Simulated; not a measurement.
# Ge2BaAl2, a composed functional: a self-consistent calculation at fixed positions

Program: an electronic-structure code (development build), plane waves with its own PAW datasets. The cell is strained, with displaced atoms. It was generated, and needn't be a real material.

## Input

Lengths are in Å, energies in eV and positions fractional. Keys for the starting density, mixing and convergence are left out.

```yaml
crystal:
  lattice:
    - [0.016905, 4.285419, 0.037907]
    - [4.420123, 0.016905, 0.056119]
    - [2.128314, 2.090235, -6.76754]
  atoms:
    - { symbol: Ge, position: [0.334134, 0.32923, 0.3007] }
    - { symbol: Ge, position: [0.625648, 0.630898, 0.744778] }
    - { symbol: Ba, position: [0.956837, 0.980529, 0.021328] }
    - { symbol: Al, position: [0.723907, 0.280433, 0.539243] }
    - { symbol: Al, position: [0.175848, 0.745289, 0.541504] }
kpoints:
  mp_grid: { grid: [5, 4, 3], shift: [0.0, 0.0, 0.5] }
magnetization:
  spin_polarized: false
scf:
  occupations: { method: fermi_dirac, width: 0.0107 }
  lower_state_search: "off"
hamiltonian:
  pseudopotentials: { kind: paw }
  xc: { exchange: { pbe: 0.81, rpbe: 0.19 }, correlation: lda }
basis:
  ecutwfc: 420
```

## Result

- Free energy: -15783.0031 eV per cell, -3156.6006 eV per atom (its zero depends on the PAW datasets)
- Energy extrapolated to zero smearing: -15783.0028 eV per cell
- Valence electrons: 44
- k-points at the start of the run: 31
- Spin: not polarised

Electrons near each atom are the smooth valence density's integral over a sphere (radii in Å: Ge 1.40, Ba 1.40, Al 1.40). The spheres may overlap, only waves up to 11 Å⁻¹ are summed, and the values aren't ionic charges.

| Atom | Electrons |
|---|---|
| Ge 1 | 12.96 |
| Ge 2 | 13.17 |
| Ba 3 | 7.37 |
| Al 4 | 2.07 |
| Al 5 | 2.05 |

Long-wave Fourier components of the smooth valence density, as its integral over the cell times exp(-iG·r), in electrons:

| h k l | d, Å | Re | Im |
|---|---|---|---|
| 0 0 1 | 6.812 | -1.05 | 0.70 |
| 0 1 0 | 4.236 | -8.21 | -0.98 |
| 0 1 1 | 4.172 | -10.3 | 0.12 |
| 1 0 0 | 4.108 | -8.30 | -0.18 |
| 1 0 1 | 4.067 | -10.5 | 0.95 |
| 0 0 2 | 3.406 | -13.4 | 3.68 |
| 0 1 -1 | 3.209 | 21.5 | 5.87 |
| 1 0 -1 | 3.144 | 20.4 | 6.09 |
| 0 1 2 | 3.127 | 19.8 | -3.10 |
| 1 0 2 | 3.090 | 20.3 | -2.71 |
| 1 1 1 | 3.088 | 22.0 | 3.10 |
| 1 -1 0 | 3.065 | 22.2 | 0.07 |
| 1 1 0 | 2.845 | -1.65 | -0.02 |
| 1 -1 1 | 2.800 | -0.07 | 0.74 |

This state isn't known to be the ground state.
